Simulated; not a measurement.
# Pb4Mg4Ba2, r2SCAN: a self-consistent calculation at fixed positions

Program: an electronic-structure code (development build), plane waves with its own PAW datasets. The cell is a slab in vacuum. It was generated, and needn't be a real material.

## Input

Lengths are in Å, energies in eV and positions fractional. Keys for the starting density, mixing and convergence are left out.

```yaml
crystal:
  lattice:
    - [7.263743, 0.0, 0.0]
    - [0.004845, -12.441757, 0.0]
    - [0.0, 0.0, 19.20946158]
  atoms:
    - { symbol: Pb, position: [0.36763, 0.84861, 0.54001998] }
    - { symbol: Pb, position: [0.853155, 0.124727, 0.53635416] }
    - { symbol: Mg, position: [0.087325, 0.007613, 0.44249028] }
    - { symbol: Mg, position: [0.620816, 0.002918, 0.46146956] }
    - { symbol: Mg, position: [0.37889, 0.631608, 0.55750972] }
    - { symbol: Mg, position: [0.875811, 0.385278, 0.53008285] }
    - { symbol: Ba, position: [0.346083, 0.248835, 0.53741846] }
    - { symbol: Ba, position: [0.854854, 0.74802, 0.53099374] }
    - { symbol: Pb, position: [0.126531, 0.500404, 0.45339553] }
    - { symbol: Pb, position: [0.633936, 0.490025, 0.45188692] }
kpoints:
  mp_grid: { grid: [3, 2, 1], shift: [0.5, 0.0, 0.0] }
magnetization:
  spin_polarized: false
scf:
  occupations: { method: cold, width: 0.2284 }
  lower_state_search: "off"
hamiltonian:
  pseudopotentials: { kind: paw }
  xc: r2scan
efield:
  axis: 3
  dipole_correction: true
  amplitude: 0.086
basis:
  ecutwfc: 500
```

## Result

- Free energy: -67313.8069 eV per cell, -6731.3807 eV per atom (its zero depends on the PAW datasets)
- Energy extrapolated to zero smearing: -67313.8007 eV per cell
- Valence electrons: 116
- k-points at the start of the run: 4
- Spin: not polarised

Electrons near each atom are the smooth valence density's integral over a sphere (radii in Å: Pb 1.40, Mg 1.40, Ba 1.40). The spheres may overlap, only waves up to 11 Å⁻¹ are summed, and the values aren't ionic charges.

| Atom | Electrons |
|---|---|
| Pb 1 | 12.04 |
| Pb 2 | 12.07 |
| Mg 3 | 8.69 |
| Mg 4 | 8.80 |
| Mg 5 | 8.78 |
| Mg 6 | 8.90 |
| Ba 7 | 7.29 |
| Ba 8 | 7.29 |
| Pb 9 | 12.00 |
| Pb 10 | 12.01 |

Long-wave Fourier components of the smooth valence density, as its integral over the cell times exp(-iG·r), in electrons:

| h k l | d, Å | Re | Im |
|---|---|---|---|
| 0 0 1 | 19.209 | -110 | 1.92 |
| 0 1 0 | 12.442 | -4.11 | 0.78 |
| 0 1 1 | 10.443 | 1.66 | 2.17 |
| 0 1 -1 | 10.443 | 5.65 | -3.09 |
| 0 0 2 | 9.605 | 92.4 | -3.66 |
| 0 1 2 | 7.603 | 1.05 | -5.00 |
| 0 1 -2 | 7.603 | -5.98 | 4.19 |
| 1 0 0 | 7.264 | 0.94 | 2.57 |
| 1 0 1 | 6.794 | 0.30 | -5.73 |
| 1 0 -1 | 6.794 | -2.38 | -0.25 |
| 0 0 3 | 6.403 | -68.2 | 5.12 |
| 1 1 0 | 6.274 | 12.2 | -9.88 |
| 1 -1 0 | 6.272 | -11.0 | 14.1 |
| 0 2 0 | 6.221 | 23.7 | -0.72 |

This state isn't known to be the ground state.
